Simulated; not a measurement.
# Cr4Si2O8, PBE +U: a self-consistent calculation at fixed positions

Program: an electronic-structure code (development build), plane waves with its own PAW datasets. The cell is strained, with displaced atoms. It was generated, and needn't be a real material.

## Input

Lengths are in Å, energies in eV and positions fractional. Keys for the starting density, mixing and convergence are left out.

```yaml
crystal:
  lattice:
    - [-2.75966, 0.021213, 4.672823]
    - [2.74889, -0.015538, 4.666421]
    - [2.718281, 5.357237, 0.000103]
  atoms:
    - { symbol: Cr, position: [0.49958, 0.459409, 0.263203], spin: 3.0 }
    - { symbol: Cr, position: [0.746545, 0.789696, 0.242752], spin: 3.0 }
    - { symbol: Cr, position: [0.531622, 0.527497, 0.757487], spin: 3.0 }
    - { symbol: Cr, position: [0.260123, 0.2212, 0.762753], spin: 3.0 }
    - { symbol: Si, position: [0.127598, 0.11252, 0.25671], spin: 0.0 }
    - { symbol: Si, position: [0.880756, 0.857478, 0.75815], spin: 0.0 }
    - { symbol: O, position: [0.305682, 0.135833, 0.088627], spin: 0.0 }
    - { symbol: O, position: [0.139482, 0.318059, 0.380302], spin: 0.0 }
    - { symbol: O, position: [0.247578, 0.789056, 0.399163], spin: 0.0 }
    - { symbol: O, position: [0.785359, 0.237797, 0.104553], spin: 0.0 }
    - { symbol: O, position: [0.697325, 0.83687, 0.917369], spin: 0.0 }
    - { symbol: O, position: [0.838487, 0.692788, 0.594432], spin: 0.0 }
    - { symbol: O, position: [0.726442, 0.246393, 0.596184], spin: 0.0 }
    - { symbol: O, position: [0.225775, 0.750084, 0.888905], spin: 0.0 }
kpoints:
  mp_grid: { grid: [4, 4, 4], shift: [0.0, 0.5, 0.5] }
magnetization:
  spin_polarized: true
scf:
  occupations: { method: fermi_dirac }
hamiltonian:
  pseudopotentials: { kind: paw }
  xc: pbe
  hubbard:
    projectors: all-electron-ortho-atomic
    sites: [{ species: Cr, l: d, u_eff: 1.79 }]
basis:
  ecutwfc: 420
```

## Result

- Free energy: -19323.1645 eV per cell, -1380.2260 eV per atom (its zero depends on the PAW datasets)
- Energy extrapolated to zero smearing: -19323.1645 eV per cell
- Valence electrons: 112
- k-points at the start of the run: 32
- Spin: collinear
- Total spin moment of the cell: about 0.0 μB

Electrons near each atom are the smooth valence density's integral over a sphere (radii in Å: Cr 1.40, Si 1.40, O 0.95). The spheres may overlap, only waves up to 11 Å⁻¹ are summed, and the values aren't ionic charges. The spin moments are the program's own, from other spheres that don't overlap.

| Atom | Electrons | Spin moment, μB |
|---|---|---|
| Cr 1 | 13.75 | -2.69 |
| Cr 2 | 13.87 | 2.73 |
| Cr 3 | 13.78 | 2.85 |
| Cr 4 | 13.63 | -2.73 |
| Si 5 | 9.40 | 0.00 |
| Si 6 | 7.95 | 0.00 |
| O 7 | 6.01 | -0.02 |
| O 8 | 5.97 | -0.01 |
| O 9 | 6.01 | 0.01 |
| O 10 | 5.96 | 0.02 |
| O 11 | 6.00 | 0.02 |
| O 12 | 5.98 | 0.02 |
| O 13 | 5.89 | -0.02 |
| O 14 | 5.92 | 0.00 |

Long-wave Fourier components of the smooth valence density, as its integral over the cell times exp(-iG·r), in electrons:

| h k l | d, Å | Re | Im |
|---|---|---|---|
| 0 0 1 | 5.375 | 1.55 | -0.88 |
| 1 1 0 | 4.670 | -0.32 | -1.48 |
| 1 0 0 | 4.364 | -16.5 | 2.43 |
| 0 1 0 | 4.354 | -10.5 | -0.32 |
| 1 0 -1 | 4.325 | -12.8 | 0.83 |
| 0 1 1 | 4.320 | 11.7 | -2.12 |
| 1 1 1 | 3.527 | -0.64 | -0.46 |
| 1 1 -1 | 3.523 | -4.40 | -0.44 |
| 1 0 1 | 2.877 | 2.39 | -1.99 |
| 0 1 -1 | 2.874 | 3.39 | 1.76 |
| 1 0 -2 | 2.844 | -1.05 | 1.33 |
| 0 1 2 | 2.844 | 2.18 | -0.80 |
| 1 -1 -1 | 2.754 | -2.61 | 1.01 |
| 0 0 2 | 2.688 | -25.8 | 3.32 |

This state isn't known to be the ground state.
